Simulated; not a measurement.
# Ag2Se4Al2, a composed functional: a self-consistent calculation at fixed positions

Program: an electronic-structure code (development build), plane waves with its own PAW datasets. The cell is a crystal's, with a point defect. It was generated, and needn't be a real material.

## Input

Lengths are in Å, energies in eV and positions fractional. Keys for the starting density, mixing and convergence are left out.

```yaml
crystal:
  lattice:
    - [-0.049061, 5.915719, -0.240772]
    - [5.890395, -0.049061, -0.126324]
    - [3.034668, 3.150614, -5.704152]
  atoms:
    - { symbol: Ag, position: [0.034128, 0.01413, 0.993572] }
    - { symbol: Se, position: [0.735956, 0.194764, 0.540533] }
    - { symbol: Se, position: [0.352261, 0.414247, 0.749357] }
    - { symbol: Se, position: [0.611831, 0.143745, 0.223369] }
    - { symbol: Se, position: [0.85934, 0.857173, 0.745795] }
    - { symbol: Ag, position: [0.153802, 0.584257, 0.238385] }
    - { symbol: Al, position: [0.530093, 0.470324, 0.988155] }
    - { symbol: Al, position: [0.258915, 0.799214, 0.468936] }
kpoints:
  mp_grid: { grid: [4, 4, 3], shift: [0.0, 0.5, 0.0] }
magnetization:
  spin_polarized: false
scf:
  occupations: { method: fermi_dirac }
  lower_state_search: "off"
hamiltonian:
  pseudopotentials: { kind: paw }
  xc: { exchange: pbe, correlation: pbe }
basis:
  ecutwfc: 420
```

## Result

- Free energy: -38131.4738 eV per cell, -4766.4342 eV per atom (its zero depends on the PAW datasets)
- Energy extrapolated to zero smearing: -38131.4403 eV per cell
- Valence electrons: 108
- k-points at the start of the run: 24
- Spin: not polarised

Electrons near each atom are the smooth valence density's integral over a sphere (radii in Å: Ag 1.40, Se 1.40, Al 1.40). The spheres may overlap, only waves up to 11 Å⁻¹ are summed, and the values aren't ionic charges.

| Atom | Electrons |
|---|---|
| Ag 1 | 18.14 |
| Se 2 | 15.07 |
| Se 3 | 15.17 |
| Se 4 | 15.34 |
| Se 5 | 15.28 |
| Ag 6 | 18.16 |
| Al 7 | 2.49 |
| Al 8 | 2.21 |

Long-wave Fourier components of the smooth valence density, as the integral over the cell of the density times exp(-iG·r), in electrons:

| h k l | d, Å | Re | Im |
|---|---|---|---|
| 0 0 1 | 5.503 | 6.23 | 1.60 |
| 1 0 1 | 5.384 | 6.40 | -12.9 |
| 0 1 1 | 5.286 | 7.38 | 11.8 |
| 0 1 0 | 5.100 | 11.0 | -12.1 |
| 1 0 0 | 5.035 | 12.1 | 3.90 |
| 1 -1 0 | 4.208 | 0.84 | 9.32 |
| 1 1 1 | 4.128 | 4.51 | -3.81 |
| 1 1 2 | 3.449 | 35.1 | -51.7 |
| 1 -1 1 | 3.386 | 21.2 | 39.4 |
| 1 -1 -1 | 3.301 | 23.6 | -47.9 |
| 1 0 2 | 3.235 | 19.1 | 13.8 |
| 0 1 2 | 3.176 | 16.5 | -12.9 |
| 1 1 0 | 3.173 | 22.1 | 47.2 |
| 0 1 -1 | 3.055 | 11.0 | 4.15 |

This state isn't known to be the ground state.
